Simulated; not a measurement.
# Na3F3O3Mo, PBE: a self-consistent calculation at fixed positions

Program: an electronic-structure code (development build), plane waves with its own PAW datasets. The cell is a slab in vacuum. It was generated, and needn't be a real material.

## Input

Lengths are in Å, energies in eV and positions fractional. Keys for the starting density, mixing and convergence are left out.

```yaml
crystal:
  lattice:
    - [5.730743, 0.0, 0.0]
    - [-0.244609, -5.877873, 0.0]
    - [0.0, 0.0, 19.94400102]
  atoms:
    - { symbol: Na, position: [0.148014, 0.391117, 0.42619332] }
    - { symbol: F, position: [0.47519, 0.976557, 0.52557366] }
    - { symbol: F, position: [0.911777, 0.073786, 0.57380668] }
    - { symbol: F, position: [0.039024, 0.779032, 0.43883336] }
    - { symbol: O, position: [0.805929, 0.52402, 0.56904998] }
    - { symbol: O, position: [0.357979, 0.427979, 0.52667856] }
    - { symbol: O, position: [0.741044, 0.278364, 0.45962706] }
    - { symbol: Mo, position: [0.633613, 0.314778, 0.53871794] }
    - { symbol: Na, position: [0.652943, 0.874409, 0.43171314] }
    - { symbol: Na, position: [0.145116, 0.779209, 0.54401462] }
kpoints:
  mp_grid: { grid: [3, 3, 1], shift: [0.0, 0.0, 0.0] }
magnetization:
  spin_polarized: false
scf:
  occupations: { method: methfessel_paxton, width: 0.0293 }
  lower_state_search: "off"
hamiltonian:
  pseudopotentials: { kind: paw }
  xc: pbe
efield:
  axis: 3
  dipole_correction: true
basis:
  ecutwfc: 420
```

## Result

- Free energy: -13547.8323 eV per cell, -1354.7832 eV per atom (its zero depends on the PAW datasets)
- Energy extrapolated to zero smearing: -13547.8323 eV per cell
- Valence electrons: 80
- k-points at the start of the run: 5
- Spin: not polarised

Electrons near each atom are the smooth valence density's integral over a sphere (radii in Å: Na 1.40, F 0.96, O 0.95, Mo 1.40). The spheres may overlap, only waves up to 11 Å⁻¹ are summed, and the values aren't ionic charges.

| Atom | Electrons |
|---|---|
| Na 1 | 8.19 |
| F 2 | 6.71 |
| F 3 | 6.65 |
| F 4 | 6.66 |
| O 5 | 5.79 |
| O 6 | 5.73 |
| O 7 | 5.78 |
| Mo 8 | 14.42 |
| Na 9 | 8.24 |
| Na 10 | 8.38 |

Long-wave Fourier components of the smooth valence density, as its integral over the cell times exp(-iG·r), in electrons:

| h k l | d, Å | Re | Im |
|---|---|---|---|
| 0 0 1 | 19.944 | -74.7 | 1.88 |
| 0 0 2 | 9.972 | 60.0 | -3.85 |
| 0 0 3 | 6.648 | -39.2 | 5.96 |
| 0 1 0 | 5.878 | -1.35 | -4.42 |
| 1 0 0 | 5.726 | 1.59 | 9.68 |
| 0 1 1 | 5.638 | 4.05 | 4.46 |
| 0 1 -1 | 5.638 | -1.48 | 4.24 |
| 1 0 1 | 5.503 | -2.88 | -10.1 |
| 1 0 -1 | 5.503 | 2.08 | -7.41 |
| 0 1 2 | 5.064 | -5.98 | -4.26 |
| 0 1 -2 | 5.064 | 3.79 | -4.13 |
| 0 0 4 | 4.986 | 16.4 | -8.25 |
| 1 0 2 | 4.965 | 1.15 | 8.94 |
| 1 0 -2 | 4.965 | -6.80 | 3.46 |

This state isn't known to be the ground state.
